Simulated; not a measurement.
# Si12, a composed functional: a self-consistent calculation at fixed positions

Program: an electronic-structure code (development build), plane waves with its own PAW datasets. The cell is a known structure type with other elements put in, then strained and with its atoms displaced. It was generated, and needn't be a real material.

## Input

Lengths are in Å, energies in eV and positions fractional. Keys for the starting density, mixing and convergence are left out.

```yaml
crystal:
  lattice:
    - [6.580891, 0.044081, -0.105371]
    - [-3.25227, 5.625575, 0.193101]
    - [-0.1153, -3.626817, 5.528551]
  atoms:
    - { symbol: Si, position: [0.06009, 0.708721, 0.701077] }
    - { symbol: Si, position: [0.995718, 0.990036, 0.674215] }
    - { symbol: Si, position: [0.623093, 0.637663, 0.665609] }
    - { symbol: Si, position: [0.934102, 0.317033, 0.304386] }
    - { symbol: Si, position: [0.353269, 0.304794, 0.329515] }
    - { symbol: Si, position: [0.025332, 0.981468, 0.344611] }
    - { symbol: Si, position: [0.213111, 0.849104, 0.068308] }
    - { symbol: Si, position: [0.247264, 0.459403, 0.086626] }
    - { symbol: Si, position: [0.640156, 0.863154, 0.06583] }
    - { symbol: Si, position: [0.756498, 0.130633, 0.937443] }
    - { symbol: Si, position: [0.334436, 0.141919, 0.907748] }
    - { symbol: Si, position: [0.765085, 0.554823, 0.923318] }
kpoints:
  mp_grid: { grid: [4, 4, 3], shift: [0.0, 0.5, 0.5] }
magnetization:
  spin_polarized: false
scf:
  occupations: { method: fermi_dirac }
  lower_state_search: "off"
hamiltonian:
  pseudopotentials: { kind: paw }
  xc: { exchange: r2scan, correlation: pbe }
basis:
  ecutwfc: 500
```

## Result

- Free energy: -7655.4983 eV per cell, -637.9582 eV per atom (its zero depends on the PAW datasets)
- Energy extrapolated to zero smearing: -7655.4158 eV per cell
- Valence electrons: 48
- k-points at the start of the run: 24
- Spin: not polarised

Electrons near each atom are the smooth valence density's integral over a sphere (radii in Å: Si 1.40). The spheres may overlap, only waves up to 11 Å⁻¹ are summed, and the values aren't ionic charges.

| Atom | Electrons |
|---|---|
| Si 1 | 4.11 |
| Si 2 | 4.14 |
| Si 3 | 3.90 |
| Si 4 | 3.72 |
| Si 5 | 3.97 |
| Si 6 | 3.82 |
| Si 7 | 3.93 |
| Si 8 | 3.49 |
| Si 9 | 4.00 |
| Si 10 | 3.89 |
| Si 11 | 4.14 |
| Si 12 | 3.61 |

Long-wave Fourier components of the smooth valence density, as its integral over the cell times exp(-iG·r), in electrons:

| h k l | d, Å | Re | Im |
|---|---|---|---|
| 0 0 1 | 5.615 | 7.52 | 0.35 |
| 1 -1 0 | 5.441 | 5.96 | -1.78 |
| 1 0 0 | 5.411 | 4.66 | -0.72 |
| 0 1 -1 | 5.271 | 6.61 | 0.16 |
| 0 1 0 | 4.799 | 2.50 | 0.47 |
| 1 0 -1 | 4.738 | 0.23 | 0.48 |
| 1 -1 1 | 4.580 | 0.56 | 1.72 |
| 1 -1 -1 | 3.465 | -6.23 | -0.05 |
| 1 0 1 | 3.386 | -4.59 | 0.17 |
| 0 1 -2 | 3.297 | -5.05 | -0.35 |
| 2 -1 0 | 3.289 | -4.28 | -1.77 |
| 1 1 -1 | 3.286 | -2.37 | -0.08 |
| 1 -2 1 | 3.245 | -2.85 | 0.10 |
| 0 1 1 | 2.958 | -2.02 | 0.35 |

This state isn't known to be the ground state.
